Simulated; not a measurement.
# Ge2Ag2La2, r2SCAN: a self-consistent calculation at fixed positions

Program: an electronic-structure code (development build), plane waves with its own PAW datasets. The cell matches entry 1509369 of the Crystallography Open Database, at 1.025 times its volume per atom.

## Input

Lengths are in Å, energies in eV and positions fractional. Keys for the starting density, mixing and convergence are left out.

```yaml
crystal:
  lattice:
    - [2.298208, 3.980613, 0.0]
    - [-2.298208, 3.980613, 0.0]
    - [0.0, 0.0, 7.962234]
  atoms:
    - { symbol: Ge, position: [0.3333, 0.3334, 0.4582] }
    - { symbol: Ge, position: [0.6666, 0.6667, 0.9582] }
    - { symbol: Ag, position: [0.3333, 0.3334, 0.0014] }
    - { symbol: Ag, position: [0.6666, 0.6667, 0.5014] }
    - { symbol: La, position: [0.0, 0.0, 0.25] }
    - { symbol: La, position: [0.0, 0.0, 0.75] }
kpoints:
  mp_grid: { grid: [5, 5, 3], shift: [0.0, 0.0, 0.0] }
magnetization:
  spin_polarized: false
scf:
  occupations: { method: cold, width: 0.0403 }
  lower_state_search: "off"
hamiltonian:
  pseudopotentials: { kind: paw }
  xc: r2scan
basis:
  ecutwfc: 500
```

## Result

- Free energy: -36347.3129 eV per cell, -6057.8855 eV per atom (its zero depends on the PAW datasets)
- Energy extrapolated to zero smearing: -36347.3126 eV per cell
- Valence electrons: 88
- k-points at the start of the run: 24
- Spin: not polarised

Electrons near each atom are the smooth valence density's integral over a sphere (radii in Å: Ge 1.40, Ag 1.40, La 1.40). The spheres may overlap, only waves up to 11 Å⁻¹ are summed, and the values aren't ionic charges.

| Atom | Electrons |
|---|---|
| Ge 1 | 13.00 |
| Ge 2 | 13.00 |
| Ag 3 | 18.20 |
| Ag 4 | 18.20 |
| La 5 | 8.15 |
| La 6 | 8.15 |

Long-wave Fourier components of the smooth valence density, as the integral over the cell of the density times exp(-iG·r), in electrons:

| h k l | d, Å | Re | Im |
|---|---|---|---|
| 0 0 2 | 3.981 | 37.4 | 10.8 |
| 0 1 0 | 3.981 | -14.4 | 0.01 |
| 1 0 0 | 3.981 | -14.4 | -0.01 |
| 1 1 0 | 3.981 | -14.4 | 0.00 |
| 0 1 1 | 3.561 | -5.08 | -6.57 |
| 0 1 -1 | 3.561 | 5.08 | -6.57 |
| 1 0 1 | 3.561 | -5.08 | -6.57 |
| 1 0 -1 | 3.561 | 5.08 | -6.57 |
| 1 1 1 | 3.561 | 5.08 | 6.57 |
| 1 1 -1 | 3.561 | -5.08 | 6.57 |
| 0 1 2 | 2.815 | -27.1 | -4.48 |
| 0 1 -2 | 2.815 | -27.1 | 4.49 |
| 1 0 2 | 2.815 | -27.1 | -4.49 |
| 1 0 -2 | 2.815 | -27.1 | 4.48 |

This state isn't known to be the ground state.
